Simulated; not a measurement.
# TeCu2Na2O6, r2SCAN: a self-consistent calculation at fixed positions

Program: an electronic-structure code (development build), plane waves with its own PAW datasets. The cell is disordered. It was generated, and needn't be a real material.

## Input

Lengths are in Å, energies in eV and positions fractional. Keys for the starting density, mixing and convergence are left out.

```yaml
crystal:
  lattice:
    - [4.445463, 0.333052, -0.919309]
    - [0.501887, 5.750162, 0.201026]
    - [0.392703, 0.584081, 5.621865]
  atoms:
    - { symbol: Te, position: [0.859219, 0.242239, 0.919969] }
    - { symbol: Cu, position: [0.30064, 0.373726, 0.7086] }
    - { symbol: Cu, position: [0.19518, 0.431262, 0.233642] }
    - { symbol: Na, position: [0.528315, 0.962649, 0.198343] }
    - { symbol: Na, position: [0.857119, 0.747565, 0.812803] }
    - { symbol: O, position: [0.063459, 0.873139, 0.32278] }
    - { symbol: O, position: [0.328676, 0.905413, 0.565331] }
    - { symbol: O, position: [0.869972, 0.515785, 0.479529] }
    - { symbol: O, position: [0.229107, 0.006418, 0.814694] }
    - { symbol: O, position: [0.499981, 0.634214, 0.500151] }
    - { symbol: O, position: [0.674276, 0.297697, 0.374268] }
kpoints:
  mp_grid: { grid: [4, 3, 3], shift: [0.5, 0.5, 0.0] }
magnetization:
  spin_polarized: false
scf:
  occupations: { method: methfessel_paxton, width: 0.1431 }
  lower_state_search: "off"
hamiltonian:
  pseudopotentials: { kind: paw }
  xc: r2scan
basis:
  ecutwfc: 500
```

## Result

- Free energy: -26627.1548 eV per cell, -2420.6504 eV per atom (its zero depends on the PAW datasets)
- Energy extrapolated to zero smearing: -26627.1566 eV per cell
- Valence electrons: 108
- k-points at the start of the run: 18
- Spin: not polarised

Electrons near each atom are the smooth valence density's integral over a sphere (radii in Å: Te 1.40, Cu 1.40, Na 1.40, O 0.95). The spheres may overlap, only waves up to 11 Å⁻¹ are summed, and the values aren't ionic charges.

| Atom | Electrons |
|---|---|
| Te 1 | 14.14 |
| Cu 2 | 18.47 |
| Cu 3 | 18.24 |
| Na 4 | 8.46 |
| Na 5 | 8.32 |
| O 6 | 5.38 |
| O 7 | 5.38 |
| O 8 | 5.42 |
| O 9 | 5.56 |
| O 10 | 5.44 |
| O 11 | 5.40 |

Long-wave Fourier components of the smooth valence density, as the integral over the cell of the density times exp(-iG·r), in electrons:

| h k l | d, Å | Re | Im |
|---|---|---|---|
| 0 1 0 | 5.631 | -16.4 | -17.1 |
| 0 0 1 | 5.544 | -5.45 | 3.26 |
| 1 0 0 | 4.449 | 4.43 | -18.0 |
| 0 1 1 | 4.324 | 14.2 | -8.19 |
| 1 1 0 | 3.825 | -12.4 | 9.06 |
| 1 0 -1 | 3.756 | 11.3 | 7.61 |
| 0 1 -1 | 3.660 | 6.22 | -10.6 |
| 1 0 1 | 3.241 | 9.75 | 8.37 |
| 1 -1 0 | 3.231 | 1.85 | 12.4 |
| 1 1 -1 | 3.173 | -5.49 | -1.99 |
| 1 1 1 | 3.124 | 2.43 | 4.18 |
| 1 -1 -1 | 3.078 | -14.7 | -10.1 |
| 0 2 0 | 2.816 | 5.38 | 31.8 |
| 0 0 2 | 2.772 | -25.7 | 6.79 |

This state isn't known to be the ground state.
